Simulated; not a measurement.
# Ga2As4, PBE: a self-consistent calculation at fixed positions

Program: an electronic-structure code (development build), plane waves with its own PAW datasets. The cell is a known structure type with other elements put in, at an estimated volume. It was generated, and needn't be a real material.

## Input

Lengths are in Å, energies in eV and positions fractional. Keys for the starting density, mixing and convergence are left out.

```yaml
crystal:
  lattice:
    - [3.764991, 0.0, 0.0]
    - [0.0, 3.764991, 0.0]
    - [0.0, 0.0, 7.795352]
  atoms:
    - { symbol: Ga, position: [0.0, 0.5, 0.281] }
    - { symbol: Ga, position: [0.5, 0.0, 0.719] }
    - { symbol: As, position: [0.0, 0.0, 0.0] }
    - { symbol: As, position: [0.5, 0.5, 0.0] }
    - { symbol: As, position: [0.0, 0.5, 0.639] }
    - { symbol: As, position: [0.5, 0.0, 0.361] }
kpoints:
  mp_grid: { grid: [5, 5, 3], shift: [0.0, 0.0, 0.0] }
magnetization:
  spin_polarized: false
scf:
  occupations: { method: methfessel_paxton, width: 0.0783 }
  lower_state_search: "off"
hamiltonian:
  pseudopotentials: { kind: paw }
  xc: pbe
basis:
  ecutwfc: 420
```

## Result

- Free energy: -26988.4473 eV per cell, -4498.0746 eV per atom (its zero depends on the PAW datasets)
- Energy extrapolated to zero smearing: -26988.4453 eV per cell
- Valence electrons: 86
- k-points at the start of the run: 12
- Spin: not polarised

Electrons near each atom are the smooth valence density's integral over a sphere (radii in Å: Ga 1.40, As 1.40). The spheres may overlap, only waves up to 11 Å⁻¹ are summed, and the values aren't ionic charges.

| Atom | Electrons |
|---|---|
| Ga 1 | 11.95 |
| Ga 2 | 11.95 |
| As 3 | 14.00 |
| As 4 | 14.00 |
| As 5 | 13.84 |
| As 6 | 13.84 |

Long-wave Fourier components of the smooth valence density, as its integral over the cell times exp(-iG·r), in electrons:

| h k l | d, Å | Re | Im |
|---|---|---|---|
| 0 0 1 | 7.795 | 5.26 | 0.00 |
| 0 0 2 | 3.898 | 0.16 | 0.00 |
| 0 1 1 | 3.390 | 0.00 | 2.38 |
| 0 1 -1 | 3.390 | 0.00 | -2.38 |
| 1 0 1 | 3.390 | 0.00 | -2.38 |
| 1 0 -1 | 3.390 | 0.00 | 2.38 |
| 0 1 2 | 2.708 | 0.00 | 11.9 |
| 0 1 -2 | 2.708 | 0.00 | -11.9 |
| 1 0 2 | 2.708 | 0.00 | -11.9 |
| 1 0 -2 | 2.708 | 0.00 | 11.9 |
| 1 1 0 | 2.662 | -16.8 | 0.00 |
| 1 -1 0 | 2.662 | -16.8 | 0.00 |
| 0 0 3 | 2.599 | 42.9 | 0.00 |
| 1 1 1 | 2.519 | 32.0 | 0.00 |

This state isn't known to be the ground state.
